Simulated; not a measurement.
# O2Li2P2, PBE: a self-consistent calculation at fixed positions

Program: an electronic-structure code (development build), plane waves with its own PAW datasets. The cell is a known structure type with other elements put in, at an estimated volume. It was generated, and needn't be a real material.

## Input

Lengths are in Å, energies in eV and positions fractional. Keys for the starting density, mixing and convergence are left out.

```yaml
crystal:
  lattice:
    - [3.549591, 0.0, 0.0]
    - [0.0, 3.549591, 0.0]
    - [0.0, 0.0, 5.792248]
  atoms:
    - { symbol: O, position: [0.0, 0.0, 0.0] }
    - { symbol: O, position: [0.5, 0.5, 0.0] }
    - { symbol: Li, position: [0.5, 0.0, 0.76] }
    - { symbol: Li, position: [0.0, 0.5, 0.24] }
    - { symbol: P, position: [0.5, 0.0, 0.24] }
    - { symbol: P, position: [0.0, 0.5, 0.76] }
kpoints:
  mp_grid: { grid: [5, 5, 3], shift: [0.0, 0.0, 0.0] }
magnetization:
  spin_polarized: false
scf:
  occupations: { method: fermi_dirac }
  lower_state_search: "off"
hamiltonian:
  pseudopotentials: { kind: paw }
  xc: pbe
basis:
  ecutwfc: 420
```

## Result

- Free energy: -3050.7518 eV per cell, -508.4586 eV per atom (its zero depends on the PAW datasets)
- Energy extrapolated to zero smearing: -3050.7072 eV per cell
- Valence electrons: 28
- k-points at the start of the run: 12
- Spin: not polarised

Electrons near each atom are the smooth valence density's integral over a sphere (radii in Å: O 0.95, Li 1.40, P 1.39). The spheres may overlap, only waves up to 11 Å⁻¹ are summed, and the values aren't ionic charges.

| Atom | Electrons |
|---|---|
| O 1 | 5.53 |
| O 2 | 5.53 |
| Li 3 | 3.11 |
| Li 4 | 3.11 |
| P 5 | 4.15 |
| P 6 | 4.15 |

Long-wave Fourier components of the smooth valence density, as its integral over the cell times exp(-iG·r), in electrons:

| h k l | d, Å | Re | Im |
|---|---|---|---|
| 0 0 1 | 5.792 | 11.8 | 0.00 |
| 0 1 1 | 3.026 | 0.00 | 0.35 |
| 0 1 -1 | 3.026 | 0.00 | -0.35 |
| 1 0 1 | 3.026 | 0.00 | -0.35 |
| 1 0 -1 | 3.026 | 0.00 | 0.35 |
| 0 0 2 | 2.896 | 1.90 | 0.00 |
| 1 1 0 | 2.510 | 2.51 | 0.00 |
| 1 -1 0 | 2.510 | 2.51 | 0.00 |
| 1 1 1 | 2.303 | 6.78 | 0.00 |
| 1 1 -1 | 2.303 | 6.78 | 0.00 |
| 1 -1 1 | 2.303 | 6.78 | 0.00 |
| 1 -1 -1 | 2.303 | 6.78 | 0.00 |
| 0 1 2 | 2.244 | 0.00 | 0.41 |
| 0 1 -2 | 2.244 | 0.00 | -0.41 |

This state isn't known to be the ground state.
